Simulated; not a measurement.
# Zn6P4, r2SCAN: a self-consistent calculation at fixed positions

Program: an electronic-structure code (development build), plane waves with its own PAW datasets. The cell is strained, with displaced atoms. It was generated, and needn't be a real material.

## Input

Lengths are in Å, energies in eV and positions fractional. Keys for the starting density, mixing and convergence are left out.

```yaml
crystal:
  lattice:
    - [5.784588, 0.026532, 0.018448]
    - [0.026532, 5.897852, -0.025585]
    - [0.018448, -0.025585, 5.716594]
  atoms:
    - { symbol: Zn, position: [0.995569, 0.480079, 0.41793] }
    - { symbol: Zn, position: [0.004117, 0.50723, 0.006852] }
    - { symbol: Zn, position: [0.548492, 0.953632, 0.554751] }
    - { symbol: Zn, position: [0.02849, 0.038631, 0.544313] }
    - { symbol: Zn, position: [0.496365, 0.978778, 0.00541] }
    - { symbol: Zn, position: [0.499503, 0.46628, 0.006745] }
    - { symbol: P, position: [0.282225, 0.269414, 0.257903] }
    - { symbol: P, position: [0.261767, 0.760196, 0.782667] }
    - { symbol: P, position: [0.797882, 0.760903, 0.252222] }
    - { symbol: P, position: [0.702772, 0.212867, 0.703776] }
kpoints:
  mp_grid: { grid: [3, 3, 3], shift: [0.5, 0.0, 0.5] }
magnetization:
  spin_polarized: false
scf:
  occupations: { method: fermi_dirac, width: 0.011 }
  lower_state_search: "off"
hamiltonian:
  pseudopotentials: { kind: paw }
  xc: r2scan
basis:
  ecutwfc: 500
```

## Result

- Free energy: -22989.1779 eV per cell, -2298.9178 eV per atom (its zero depends on the PAW datasets)
- Energy extrapolated to zero smearing: -22989.1779 eV per cell
- Valence electrons: 92
- k-points at the start of the run: 14
- Spin: not polarised

Electrons near each atom are the smooth valence density's integral over a sphere (radii in Å: Zn 1.40, P 1.39). The spheres may overlap, only waves up to 11 Å⁻¹ are summed, and the values aren't ionic charges.

| Atom | Electrons |
|---|---|
| Zn 1 | 11.49 |
| Zn 2 | 11.29 |
| Zn 3 | 11.74 |
| Zn 4 | 11.24 |
| Zn 5 | 11.38 |
| Zn 6 | 11.26 |
| P 7 | 4.67 |
| P 8 | 4.64 |
| P 9 | 4.63 |
| P 10 | 4.91 |

Long-wave Fourier components of the smooth valence density, as its integral over the cell times exp(-iG·r), in electrons:

| h k l | d, Å | Re | Im |
|---|---|---|---|
| 0 1 0 | 5.897 | 0.44 | -1.02 |
| 1 0 0 | 5.784 | -0.74 | 0.76 |
| 0 0 1 | 5.716 | 1.84 | -0.25 |
| 1 1 0 | 4.149 | -20.1 | -0.90 |
| 0 1 -1 | 4.123 | -17.8 | -10.2 |
| 1 -1 0 | 4.111 | -17.7 | 4.81 |
| 0 1 1 | 4.087 | -19.9 | 13.9 |
| 1 0 1 | 4.079 | -18.4 | -9.54 |
| 1 0 -1 | 4.053 | -17.7 | 3.15 |
| 1 1 -1 | 3.360 | -1.81 | -6.94 |
| 1 1 1 | 3.355 | 0.30 | 17.4 |
| 1 -1 1 | 3.355 | -5.01 | -11.1 |
| 1 -1 -1 | 3.321 | -0.80 | -2.92 |
| 0 2 0 | 2.949 | 39.7 | 7.66 |

This state isn't known to be the ground state.
